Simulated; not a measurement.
# O4Zr2, a composed functional: a self-consistent calculation at fixed positions

Program: an electronic-structure code (development build), plane waves with its own PAW datasets. The cell is strained, with displaced atoms. It was generated, and needn't be a real material.

## Input

Lengths are in Å, energies in eV and positions fractional. Keys for the starting density, mixing and convergence are left out.

```yaml
crystal:
  lattice:
    - [3.56694217, -0.00222721, -0.03908222]
    - [-0.00222721, 3.51112991, -0.00181394]
    - [-0.05638583, -0.00261707, 5.19983272]
  atoms:
    - { symbol: O, position: [0.0004522, 0.50875994, 0.04657977] }
    - { symbol: O, position: [0.00269763, 0.50218145, 0.55133901] }
    - { symbol: O, position: [0.50009056, 0.00048325, 0.44970812] }
    - { symbol: O, position: [0.49740075, 0.99966692, 0.95616394] }
    - { symbol: Zr, position: [0.00073374, 0.99706932, 0.99991866] }
    - { symbol: Zr, position: [0.49558099, 0.50492563, 0.49964702] }
kpoints:
  mp_grid: { grid: [5, 5, 4], shift: [0.5, 0.5, 0.5] }
magnetization:
  spin_polarized: false
scf:
  occupations: { method: fermi_dirac }
  lower_state_search: "off"
hamiltonian:
  pseudopotentials: { kind: paw }
  xc: { exchange: pbe, correlation: pbe }
basis:
  ecutwfc: 420
```

## Result

- Free energy: -10636.5250 eV per cell, -1772.7542 eV per atom (its zero depends on the PAW datasets)
- Energy extrapolated to zero smearing: -10636.5250 eV per cell
- Valence electrons: 48
- k-points at the start of the run: 50
- Spin: not polarised

Electrons near each atom are the smooth valence density's integral over a sphere (radii in Å: O 0.95, Zr 1.40). The spheres may overlap, only waves up to 11 Å⁻¹ are summed, and the values aren't ionic charges.

| Atom | Electrons |
|---|---|
| O 1 | 6.10 |
| O 2 | 6.04 |
| O 3 | 6.09 |
| O 4 | 6.05 |
| Zr 5 | 12.31 |
| Zr 6 | 12.24 |

Long-wave Fourier components of the smooth valence density, as its integral over the cell times exp(-iG·r), in electrons:

| h k l | d, Å | Re | Im |
|---|---|---|---|
| 0 0 1 | 5.199 | 0.13 | -0.06 |
| 1 0 0 | 3.566 | 0.00 | -0.41 |
| 0 1 0 | 3.511 | 0.02 | 0.68 |
| 1 0 -1 | 2.971 | 11.7 | -0.19 |
| 1 0 1 | 2.911 | 11.6 | 0.44 |
| 0 1 -1 | 2.911 | 11.5 | 0.41 |
| 0 1 1 | 2.908 | 11.6 | -0.15 |
| 0 0 2 | 2.599 | 24.1 | -0.14 |
| 1 -1 0 | 2.504 | -6.63 | -0.10 |
| 1 1 0 | 2.500 | -6.62 | 0.35 |
| 1 -1 -1 | 2.269 | -0.02 | -0.61 |
| 1 1 -1 | 2.268 | -0.12 | 0.05 |
| 1 -1 1 | 2.243 | -0.11 | -0.52 |
| 1 1 1 | 2.239 | -0.02 | 0.13 |

This state isn't known to be the ground state.
